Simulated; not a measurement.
# Br4Cd2, a composed functional: a self-consistent calculation at fixed positions

Program: an electronic-structure code (development build), plane waves with its own PAW datasets. The cell matches entry 8104257 of the Crystallography Open Database, at 1.046 times its volume per atom.

## Input

Lengths are in Å, energies in eV and positions fractional. Keys for the starting density, mixing and convergence are left out.

```yaml
crystal:
  lattice:
    - [2.022272, 3.502676, 0.0]
    - [-2.022272, 3.502676, 0.0]
    - [0.0, 0.0, 12.748686]
  atoms:
    - { symbol: Br, position: [0.3333, 0.3334, 0.0] }
    - { symbol: Br, position: [0.6666, 0.6667, 0.5] }
    - { symbol: Cd, position: [0.3333, 0.3334, 0.375] }
    - { symbol: Cd, position: [0.6666, 0.6667, 0.875] }
    - { symbol: Br, position: [0.0, 0.0, 0.25] }
    - { symbol: Br, position: [0.0, 0.0, 0.75] }
kpoints:
  mp_grid: { grid: [5, 5, 2], shift: [0.0, 0.0, 0.0] }
magnetization:
  spin_polarized: false
scf:
  occupations: { method: fermi_dirac }
  lower_state_search: "off"
hamiltonian:
  pseudopotentials: { kind: paw }
  xc: { exchange: r2scan, correlation: pbe }
basis:
  ecutwfc: 500
```

## Result

- Free energy: -27712.1315 eV per cell, -4618.6886 eV per atom (its zero depends on the PAW datasets)
- Energy extrapolated to zero smearing: -27712.1315 eV per cell
- Valence electrons: 68
- k-points at the start of the run: 18
- Spin: not polarised

Electrons near each atom are the smooth valence density's integral over a sphere (radii in Å: Br 1.40, Cd 1.40). The spheres may overlap, only waves up to 11 Å⁻¹ are summed, and the values aren't ionic charges.

| Atom | Electrons |
|---|---|
| Br 1 | 6.11 |
| Br 2 | 6.11 |
| Cd 3 | 18.48 |
| Cd 4 | 18.48 |
| Br 5 | 6.11 |
| Br 6 | 6.11 |

Long-wave Fourier components of the smooth valence density, as its integral over the cell times exp(-iG·r), in electrons:

| h k l | d, Å | Re | Im |
|---|---|---|---|
| 0 0 2 | 6.374 | 0.00 | 35.8 |
| 0 1 0 | 3.503 | -11.0 | 0.01 |
| 1 0 0 | 3.503 | -11.0 | -0.01 |
| 1 1 0 | 3.503 | -11.0 | 0.00 |
| 0 1 1 | 3.377 | -17.6 | 11.6 |
| 0 1 -1 | 3.377 | 17.6 | 11.6 |
| 1 0 1 | 3.377 | -17.6 | 11.6 |
| 1 0 -1 | 3.377 | 17.6 | 11.6 |
| 1 1 1 | 3.377 | 17.6 | -11.6 |
| 1 1 -1 | 3.377 | -17.6 | -11.6 |
| 0 0 4 | 3.187 | -15.2 | 0.00 |
| 0 1 2 | 3.070 | -8.99 | -13.6 |
| 0 1 -2 | 3.070 | -8.98 | 13.6 |
| 1 0 2 | 3.070 | -8.98 | -13.6 |

This state isn't known to be the ground state.
